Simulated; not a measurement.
# C2PtI2, LDA: a self-consistent calculation at fixed positions

Program: an electronic-structure code (development build), plane waves with its own PAW datasets. The cell is a known structure type with other elements put in, at an estimated volume. It was generated, and needn't be a real material.

## Input

Lengths are in Å, energies in eV and positions fractional. Keys for the starting density, mixing and convergence are left out.

```yaml
crystal:
  lattice:
    - [5.445348, 0.0, 0.0]
    - [-2.722674, 4.715812, 0.0]
    - [0.0, 0.0, 5.29899]
  atoms:
    - { symbol: C, position: [0.0, 0.0, 0.3794] }
    - { symbol: C, position: [0.0, 0.0, 0.6206] }
    - { symbol: Pt, position: [0.0, 0.0, 0.0] }
    - { symbol: I, position: [0.3333, 0.6667, 0.2758] }
    - { symbol: I, position: [0.6667, 0.3333, 0.7242] }
kpoints:
  mp_grid: { grid: [4, 4, 4], shift: [0.0, 0.0, 0.5] }
magnetization:
  spin_polarized: false
scf:
  occupations: { method: fermi_dirac, width: 0.0749 }
  lower_state_search: "off"
hamiltonian:
  pseudopotentials: { kind: paw }
  xc: lda
basis:
  ecutwfc: 420
```

## Result

- Free energy: -27436.0566 eV per cell, -5487.2113 eV per atom (its zero depends on the PAW datasets)
- Energy extrapolated to zero smearing: -27435.9824 eV per cell
- Valence electrons: 60
- k-points at the start of the run: 20
- Spin: not polarised

Electrons near each atom are the smooth valence density's integral over a sphere (radii in Å: C 1.06, Pt 1.40, I 1.40). The spheres may overlap, only waves up to 11 Å⁻¹ are summed, and the values aren't ionic charges.

| Atom | Electrons |
|---|---|
| C 1 | 4.14 |
| C 2 | 4.14 |
| Pt 3 | 16.90 |
| I 4 | 14.85 |
| I 5 | 14.85 |

Long-wave Fourier components of the smooth valence density, as its integral over the cell times exp(-iG·r), in electrons:

| h k l | d, Å | Re | Im |
|---|---|---|---|
| 0 0 1 | 5.299 | 5.72 | 0.00 |
| 0 1 0 | 4.716 | 7.34 | 0.00 |
| 1 0 0 | 4.716 | 7.34 | 0.00 |
| 1 -1 0 | 4.716 | 7.32 | 0.00 |
| 0 1 1 | 3.523 | 29.7 | 0.00 |
| 0 1 -1 | 3.523 | -9.15 | 0.00 |
| 1 0 1 | 3.523 | -9.15 | 0.00 |
| 1 0 -1 | 3.523 | 29.7 | 0.00 |
| 1 -1 1 | 3.523 | 29.6 | 0.00 |
| 1 -1 -1 | 3.523 | -9.14 | 0.00 |
| 1 1 0 | 2.723 | 32.3 | 0.00 |
| 1 -2 0 | 2.723 | 32.3 | 0.00 |
| 2 -1 0 | 2.723 | 32.3 | 0.00 |
| 0 0 2 | 2.650 | -7.22 | 0.00 |

This state isn't known to be the ground state.
